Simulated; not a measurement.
# Ni2F4, r2SCAN +U: a self-consistent calculation at fixed positions

Program: an electronic-structure code (development build), plane waves with its own PAW datasets. The cell matches entry 9007538 of the Crystallography Open Database, at 1.038 times its volume per atom.

## Input

Lengths are in Å, energies in eV and positions fractional. Keys for the starting density, mixing and convergence are left out.

```yaml
crystal:
  lattice:
    - [4.70878133, 0.0, 0.0]
    - [0.0, 4.70878133, 0.0]
    - [0.0, 0.0, 3.12291709]
  atoms:
    - { symbol: Ni, position: [0.0, 0.0, 0.0] }
    - { symbol: Ni, position: [0.5, 0.5, 0.5] }
    - { symbol: F, position: [0.3012, 0.3012, 0.0] }
    - { symbol: F, position: [0.1988, 0.8012, 0.5] }
    - { symbol: F, position: [0.6988, 0.6988, 0.0] }
    - { symbol: F, position: [0.8012, 0.1988, 0.5] }
kpoints:
  mp_grid: { grid: [4, 4, 6], shift: [0.5, 0.5, 0.5] }
magnetization:
  spin_polarized: true
scf:
  occupations: { method: fermi_dirac }
hamiltonian:
  pseudopotentials: { kind: paw }
  xc: r2scan
  hubbard: { projectors: atomic, sites: [{ species: Ni, l: d, u_eff: 4.57 }] }
total_charge: -1
basis:
  ecutwfc: 500
```

## Result

- Free energy: -14920.6567 eV per cell, -2486.7761 eV per atom (its zero depends on the PAW datasets)
- Energy extrapolated to zero smearing: -14920.6202 eV per cell
- Valence electrons: 65
- k-points at the start of the run: 48 (the crystal's symmetry wasn't imposed)
- Spin: collinear
- Total spin moment of the cell: about 3.0 μB

Electrons near each atom are the smooth valence density's integral over a sphere (radii in Å: Ni 1.38, F 0.96). The spheres may overlap, only waves up to 11 Å⁻¹ are summed, and the values aren't ionic charges. The spin moments are the program's own, from other spheres that don't overlap.

| Atom | Electrons | Spin moment, μB |
|---|---|---|
| Ni 1 | 17.75 | 1.36 |
| Ni 2 | 17.77 | 1.32 |
| F 3 | 6.80 | 0.06 |
| F 4 | 6.81 | 0.05 |
| F 5 | 6.80 | 0.06 |
| F 6 | 6.81 | 0.05 |

Long-wave Fourier components of the smooth valence density, as its integral over the cell times exp(-iG·r), in electrons:

| h k l | d, Å | Re | Im |
|---|---|---|---|
| 0 1 0 | 4.709 | -0.03 | 0.00 |
| 1 0 0 | 4.709 | -0.03 | 0.00 |
| 1 1 0 | 3.330 | 30.5 | 0.00 |
| 1 -1 0 | 3.330 | 30.7 | 0.00 |
| 0 1 1 | 2.603 | 18.9 | 0.00 |
| 0 1 -1 | 2.603 | 18.9 | 0.00 |
| 1 0 1 | 2.603 | 18.9 | 0.00 |
| 1 0 -1 | 2.603 | 18.9 | 0.00 |
| 0 2 0 | 2.354 | 8.91 | 0.00 |
| 2 0 0 | 2.354 | 8.91 | 0.00 |
| 1 1 1 | 2.278 | -16.4 | 0.00 |
| 1 1 -1 | 2.278 | -16.4 | 0.00 |
| 1 -1 1 | 2.278 | 16.4 | 0.00 |
| 1 -1 -1 | 2.278 | 16.4 | 0.00 |

This state isn't known to be the ground state.
